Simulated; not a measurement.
# Ir6Hf2B8, r2SCAN: a self-consistent calculation at fixed positions

Program: an electronic-structure code (development build), plane waves with its own PAW datasets. The cell is strained, with displaced atoms. It was generated, and needn't be a real material.

## Input

Lengths are in Å, energies in eV and positions fractional. Keys for the starting density, mixing and convergence are left out.

```yaml
crystal:
  lattice:
    - [7.315363, 0.226368, 0.214394]
    - [-3.461641, 6.46242, -0.102524]
    - [0.099045, 0.002493, 3.349473]
  atoms:
    - { symbol: Ir, position: [0.07862, 0.344955, 0.271679] }
    - { symbol: Ir, position: [0.729861, 0.081916, 0.813798] }
    - { symbol: Ir, position: [0.660714, 0.745076, 0.180694] }
    - { symbol: Ir, position: [0.934276, 0.687601, 0.72053] }
    - { symbol: Ir, position: [0.257116, 0.939413, 0.232101] }
    - { symbol: Ir, position: [0.331546, 0.255084, 0.76223] }
    - { symbol: Hf, position: [0.327451, 0.709317, 0.718101] }
    - { symbol: Hf, position: [0.697202, 0.349769, 0.241659] }
    - { symbol: B, position: [0.99259, 0.978888, 0.998022] }
    - { symbol: B, position: [0.000634, 0.006377, 0.504444] }
    - { symbol: B, position: [0.400479, 0.436994, 0.23884] }
    - { symbol: B, position: [0.941118, 0.38364, 0.779306] }
    - { symbol: B, position: [0.558207, 0.953828, 0.311269] }
    - { symbol: B, position: [0.618978, 0.562865, 0.750407] }
    - { symbol: B, position: [0.052002, 0.64161, 0.253846] }
    - { symbol: B, position: [0.461042, 0.052157, 0.771327] }
kpoints:
  mp_grid: { grid: [3, 3, 5], shift: [0.5, 0.5, 0.5] }
magnetization:
  spin_polarized: false
scf:
  occupations: { method: fermi_dirac }
  lower_state_search: "off"
hamiltonian:
  pseudopotentials: { kind: paw }
  xc: r2scan
basis:
  ecutwfc: 500
```

## Result

- Free energy: -104413.3579 eV per cell, -6525.8349 eV per atom (its zero depends on the PAW datasets)
- Energy extrapolated to zero smearing: -104413.2887 eV per cell
- Valence electrons: 178
- k-points at the start of the run: 23
- Spin: not polarised

Electrons near each atom are the smooth valence density's integral over a sphere (radii in Å: Ir 1.40, Hf 1.40, B 1.15). The spheres may overlap, only waves up to 11 Å⁻¹ are summed, and the values aren't ionic charges.

| Atom | Electrons |
|---|---|
| Ir 1 | 16.64 |
| Ir 2 | 17.04 |
| Ir 3 | 16.87 |
| Ir 4 | 17.05 |
| Ir 5 | 16.97 |
| Ir 6 | 16.67 |
| Hf 7 | 24.52 |
| Hf 8 | 24.52 |
| B 9 | 3.41 |
| B 10 | 3.30 |
| B 11 | 3.39 |
| B 12 | 3.62 |
| B 13 | 3.79 |
| B 14 | 3.55 |
| B 15 | 3.86 |
| B 16 | 3.94 |

Long-wave Fourier components of the smooth valence density, as the integral over the cell of the density times exp(-iG·r), in electrons:

| h k l | d, Å | Re | Im |
|---|---|---|---|
| 0 1 0 | 6.566 | -6.19 | 3.75 |
| 1 0 0 | 6.549 | -8.55 | 0.59 |
| 1 -1 0 | 6.220 | -19.7 | -5.07 |
| 1 1 0 | 3.858 | 7.38 | -7.85 |
| 1 -2 0 | 3.657 | 6.35 | 4.66 |
| 2 -1 0 | 3.648 | 7.61 | -2.92 |
| 0 0 1 | 3.345 | 4.80 | -0.09 |
| 0 2 0 | 3.283 | -34.1 | 9.46 |
| 2 0 0 | 3.274 | -34.3 | 0.39 |
| 2 -2 0 | 3.110 | -15.5 | -5.28 |
| 1 0 1 | 3.044 | 14.0 | 6.62 |
| 1 -1 1 | 3.010 | -8.32 | -1.20 |
| 0 1 -1 | 2.982 | 24.3 | -9.43 |
| 0 1 1 | 2.979 | -13.2 | 3.49 |

This state isn't known to be the ground state.
